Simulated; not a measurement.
# ThH2, a composed functional with spin-orbit coupling: a self-consistent calculation at fixed positions

Program: an electronic-structure code (development build), plane waves with its own PAW datasets. The cell is strained, with displaced atoms. It was generated, and needn't be a real material.

## Input

Lengths are in Å, energies in eV and positions fractional. Keys for the starting density, mixing and convergence are left out.

```yaml
crystal:
  lattice:
    - [-2.089527, 2.047287, 2.546026]
    - [2.094341, -2.126183, 2.614259]
    - [2.113114, 2.14977, -2.610334]
  atoms:
    - { symbol: Th, position: [0.002657, 0.985871, 0.002626] }
    - { symbol: H, position: [0.679729, 0.256272, 0.473664] }
    - { symbol: H, position: [0.244312, 0.745792, 0.454298] }
kpoints:
  mp_grid: { grid: [3, 3, 4], shift: [0, 0, 0] }
magnetization:
  noncollinear: true
  spin_orbit: true
scf:
  occupations: { method: fermi_dirac, width: 0.0146 }
hamiltonian:
  pseudopotentials: { kind: paw_fr }
  xc:
    exchange: pbe
    correlation: pbe
    exx: { coeff: 0.146, omega: 0.241 }
basis:
  ecutwfc: 420
```

## Result

The hybrid ran on the mesh above. Its free energy and density were then corrected to a 6×6×6 mesh, by adding the change that a PBE run showed between the two meshes.

- Free energy: -13317.3211 eV per cell, -4439.1070 eV per atom (its zero depends on the PAW datasets)
- Valence electrons: 14
- k-points at the start of the run: 19
- Spin: spinor wavefunctions, with every site's spin moment under 0.01 μB

Electrons near each atom are the smooth valence density's integral over a sphere (radii in Å: Th 1.40, H 0.66). The spheres may overlap, only waves up to 11 Å⁻¹ are summed, and the values aren't ionic charges.

| Atom | Electrons |
|---|---|
| Th 1 | 8.42 |
| H 2 | 0.68 |
| H 3 | 0.66 |

Long-wave Fourier components of the smooth valence density, as its integral over the cell times exp(-iG·r), in electrons:

| h k l | d, Å | Re | Im |
|---|---|---|---|
| 0 1 -1 | 3.305 | 4.37 | 0.50 |
| 0 1 0 | 3.264 | 4.27 | 0.39 |
| 1 0 -1 | 3.257 | 4.73 | 0.00 |
| 1 0 0 | 3.207 | 3.85 | -0.16 |
| 0 0 1 | 2.988 | 2.38 | -0.40 |
| 1 -1 0 | 2.954 | 2.32 | -0.74 |
| 1 1 -1 | 2.579 | 1.47 | 0.24 |
| 1 -1 -1 | 2.104 | 2.30 | -0.09 |
| 1 -1 1 | 2.098 | 2.19 | 0.34 |
| 1 1 -2 | 1.972 | 1.87 | -0.10 |
| 0 2 -1 | 1.966 | 1.89 | -0.04 |
| 1 1 0 | 1.933 | 1.76 | 0.28 |
| 2 0 -1 | 1.921 | 1.64 | 0.20 |
| 0 1 -2 | 1.786 | 0.56 | 0.01 |

This state isn't known to be the ground state.
